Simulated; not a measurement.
# HgC4F6, PBE: a self-consistent calculation at fixed positions

Program: an electronic-structure code (development build), plane waves with its own PAW datasets. The cell is strained, with displaced atoms. It was generated, and needn't be a real material.

## Input

Lengths are in Å, energies in eV and positions fractional. Keys for the starting density, mixing and convergence are left out.

```yaml
crystal:
  lattice:
    - [4.956995, -0.04992, -0.057698]
    - [-1.746985, 5.58751, -0.060772]
    - [-2.157075, -2.436585, 5.558196]
  atoms:
    - { symbol: Hg, position: [0.016718, 0.010737, 0.00368] }
    - { symbol: C, position: [0.233805, 0.151365, 0.820222] }
    - { symbol: C, position: [0.801345, 0.898698, 0.198828] }
    - { symbol: F, position: [0.379039, 0.969369, 0.704625] }
    - { symbol: F, position: [0.625274, 0.988489, 0.257448] }
    - { symbol: C, position: [0.183364, 0.330087, 0.742299] }
    - { symbol: C, position: [0.820423, 0.665592, 0.261286] }
    - { symbol: F, position: [0.307648, 0.393033, 0.601195] }
    - { symbol: F, position: [0.670379, 0.606123, 0.383102] }
    - { symbol: F, position: [0.017172, 0.440228, 0.785034] }
    - { symbol: F, position: [0.96744, 0.535848, 0.21618] }
kpoints:
  mp_grid: { grid: [4, 4, 4], shift: [0.5, 0.5, 0.0] }
magnetization:
  spin_polarized: false
scf:
  occupations: { method: fermi_dirac }
  lower_state_search: "off"
hamiltonian:
  pseudopotentials: { kind: paw }
  xc: pbe
basis:
  ecutwfc: 420
```

## Result

- Free energy: -19657.2936 eV per cell, -1787.0267 eV per atom (its zero depends on the PAW datasets)
- Energy extrapolated to zero smearing: -19657.2936 eV per cell
- Valence electrons: 78
- k-points at the start of the run: 32
- Spin: not polarised

Electrons near each atom are the smooth valence density's integral over a sphere (radii in Å: Hg 1.40, C 1.06, F 0.96). The spheres may overlap, only waves up to 11 Å⁻¹ are summed, and the values aren't ionic charges.

| Atom | Electrons |
|---|---|
| Hg 1 | 18.87 |
| C 2 | 4.26 |
| C 3 | 4.91 |
| F 4 | 6.62 |
| F 5 | 6.94 |
| C 6 | 5.81 |
| C 7 | 5.62 |
| F 8 | 6.85 |
| F 9 | 6.89 |
| F 10 | 6.94 |
| F 11 | 6.94 |

Long-wave Fourier components of the smooth valence density, as its integral over the cell times exp(-iG·r), in electrons:

| h k l | d, Å | Re | Im |
|---|---|---|---|
| 0 0 1 | 5.496 | 9.78 | -1.24 |
| 0 1 0 | 5.057 | 8.69 | -1.10 |
| 0 1 -1 | 4.878 | 3.84 | -1.32 |
| 1 0 -1 | 4.472 | -4.02 | 0.01 |
| 1 -1 0 | 4.283 | 14.9 | 1.85 |
| 1 0 0 | 4.181 | 17.0 | -1.49 |
| 1 -1 -1 | 3.592 | 9.52 | 1.17 |
| 1 -1 1 | 3.198 | 4.23 | -2.02 |
| 1 1 -1 | 3.151 | 6.87 | -1.25 |
| 0 1 1 | 3.125 | 30.4 | -2.06 |
| 1 0 -2 | 3.029 | 15.0 | -4.03 |
| 0 1 -2 | 2.999 | 12.7 | 1.26 |
| 0 2 -1 | 2.782 | 22.5 | 0.64 |
| 1 1 -2 | 2.778 | 21.6 | -0.91 |

This state isn't known to be the ground state.
